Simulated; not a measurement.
# PdO2Ag2, PBE: a self-consistent calculation at fixed positions

Program: an electronic-structure code (development build), plane waves with its own PAW datasets. The cell is strained, with displaced atoms. It was generated, and needn't be a real material.

## Input

Lengths are in Å, energies in eV and positions fractional. Keys for the starting density, mixing and convergence are left out.

```yaml
crystal:
  lattice:
    - [-0.030593, 3.00885, -0.074039]
    - [4.545738, -0.046329, -0.077962]
    - [2.342271, 1.60307, -4.859244]
  atoms:
    - { symbol: Pd, position: [0.993456, 0.99369, 0.999619] }
    - { symbol: O, position: [0.317456, 0.932203, 0.242528] }
    - { symbol: O, position: [0.599661, 0.175612, 0.7149] }
    - { symbol: Ag, position: [0.353786, 0.341717, 0.311718] }
    - { symbol: Ag, position: [0.58458, 0.587932, 0.743956] }
kpoints:
  mp_grid: { grid: [6, 5, 4], shift: [0.5, 0.0, 0.0] }
magnetization:
  spin_polarized: false
scf:
  occupations: { method: fermi_dirac, width: 0.0198 }
  lower_state_search: "off"
hamiltonian:
  pseudopotentials: { kind: paw }
  xc: pbe
basis:
  ecutwfc: 420
```

## Result

- Free energy: -23283.2910 eV per cell, -4656.6582 eV per atom (its zero depends on the PAW datasets)
- Energy extrapolated to zero smearing: -23283.2910 eV per cell
- Valence electrons: 68
- k-points at the start of the run: 60
- Spin: not polarised

Electrons near each atom are the smooth valence density's integral over a sphere (radii in Å: Pd 1.40, O 0.95, Ag 1.40). The spheres may overlap, only waves up to 11 Å⁻¹ are summed, and the values aren't ionic charges.

| Atom | Electrons |
|---|---|
| Pd 1 | 18.02 |
| O 2 | 5.72 |
| O 3 | 5.71 |
| Ag 4 | 18.09 |
| Ag 5 | 18.22 |

Long-wave Fourier components of the smooth valence density, as its integral over the cell times exp(-iG·r), in electrons:

| h k l | d, Å | Re | Im |
|---|---|---|---|
| 0 0 1 | 4.777 | 7.37 | 1.06 |
| 0 1 1 | 4.160 | 4.20 | -1.44 |
| 0 1 0 | 4.047 | -0.18 | -6.56 |
| 1 0 1 | 2.909 | -6.50 | -2.08 |
| 1 0 0 | 2.826 | -11.8 | -4.42 |
| 0 1 2 | 2.652 | 25.0 | -1.81 |
| 0 1 -1 | 2.565 | 21.8 | 10.2 |
| 1 -1 0 | 2.532 | 25.5 | -4.96 |
| 1 1 1 | 2.482 | 22.2 | 5.30 |
| 0 0 2 | 2.388 | -15.3 | 4.62 |
| 0 2 1 | 2.271 | 33.1 | 2.26 |
| 1 1 2 | 2.260 | 0.12 | 0.28 |
| 1 -1 1 | 2.259 | 3.66 | 0.89 |
| 1 0 2 | 2.243 | 31.6 | 0.19 |

This state isn't known to be the ground state.
